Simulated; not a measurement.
# Ni8Tm2B2, a composed functional: a self-consistent calculation at fixed positions

Program: an electronic-structure code (development build), plane waves with its own PAW datasets. The cell is a slab in vacuum. It was generated, and needn't be a real material.

## Input

Lengths are in Å, energies in eV and positions fractional. Keys for the starting density, mixing and convergence are left out.

```yaml
crystal:
  lattice:
    - [4.957152, 0.0, 0.0]
    - [-2.446632, -4.182726, 0.0]
    - [0.0, 0.0, 22.50584962]
  atoms:
    - { symbol: Ni, position: [0.664401, 0.362067, 0.53393884] }
    - { symbol: Ni, position: [0.332478, 0.664965, 0.53486527] }
    - { symbol: Tm, position: [0.974539, 0.008843, 0.53170419] }
    - { symbol: Ni, position: [0.007889, 0.551657, 0.61616113] }
    - { symbol: Ni, position: [0.485325, 0.499202, 0.61372497] }
    - { symbol: Ni, position: [0.49081, 0.014679, 0.62232041] }
    - { symbol: Ni, position: [0.50073, 0.00217, 0.4500111] }
    - { symbol: Ni, position: [0.474732, 0.498699, 0.44981152] }
    - { symbol: Ni, position: [0.993065, 0.515539, 0.44397092] }
    - { symbol: B, position: [0.637781, 0.300381, 0.37767959] }
    - { symbol: B, position: [0.33294, 0.671529, 0.38191261] }
    - { symbol: Tm, position: [0.003294, 0.998028, 0.38007583] }
kpoints:
  mp_grid: { grid: [4, 4, 1], shift: [0.0, 0.5, 0.0] }
magnetization:
  spin_polarized: false
scf:
  occupations: { method: cold, width: 0.0127 }
  lower_state_search: "off"
hamiltonian:
  pseudopotentials: { kind: paw }
  xc: { exchange: { rpw86: 0.74, pbe: 0.26 }, correlation: pbe }
efield:
  axis: 3
  dipole_correction: true
basis:
  ecutwfc: 420
```

## Result

- Free energy: -73115.5674 eV per cell, -6092.9639 eV per atom (its zero depends on the PAW datasets)
- Energy extrapolated to zero smearing: -73115.5679 eV per cell
- Valence electrons: 196
- k-points at the start of the run: 8
- Spin: not polarised

Electrons near each atom are the smooth valence density's integral over a sphere (radii in Å: Ni 1.38, Tm 1.40, B 1.15). The spheres may overlap, only waves up to 11 Å⁻¹ are summed, and the values aren't ionic charges.

| Atom | Electrons |
|---|---|
| Ni 1 | 17.98 |
| Ni 2 | 18.03 |
| Tm 3 | 20.98 |
| Ni 4 | 17.64 |
| Ni 5 | 17.76 |
| Ni 6 | 17.59 |
| Ni 7 | 18.20 |
| Ni 8 | 18.16 |
| Ni 9 | 18.15 |
| B 10 | 2.52 |
| B 11 | 2.65 |
| Tm 12 | 20.91 |

Long-wave Fourier components of the smooth valence density, as its integral over the cell times exp(-iG·r), in electrons:

| h k l | d, Å | Re | Im |
|---|---|---|---|
| 0 0 1 | 22.506 | -169 | 11.4 |
| 0 0 2 | 11.253 | 101 | -15.9 |
| 0 0 3 | 7.502 | -25.8 | 10.5 |
| 0 0 4 | 5.627 | -24.7 | 1.91 |
| 0 0 5 | 4.501 | 36.8 | -13.9 |
| 1 0 0 | 4.279 | -11.9 | -2.61 |
| 1 -1 0 | 4.250 | -8.58 | -3.02 |
| 1 0 1 | 4.204 | 12.2 | -15.3 |
| 1 0 -1 | 4.204 | 10.8 | 18.5 |
| 0 1 0 | 4.183 | -12.7 | 5.16 |
| 1 -1 1 | 4.176 | 10.1 | -13.8 |
| 1 -1 -1 | 4.176 | 5.37 | 16.7 |
| 0 1 1 | 4.112 | 11.0 | -19.6 |
| 0 1 -1 | 4.112 | 15.0 | 11.1 |

This state isn't known to be the ground state.
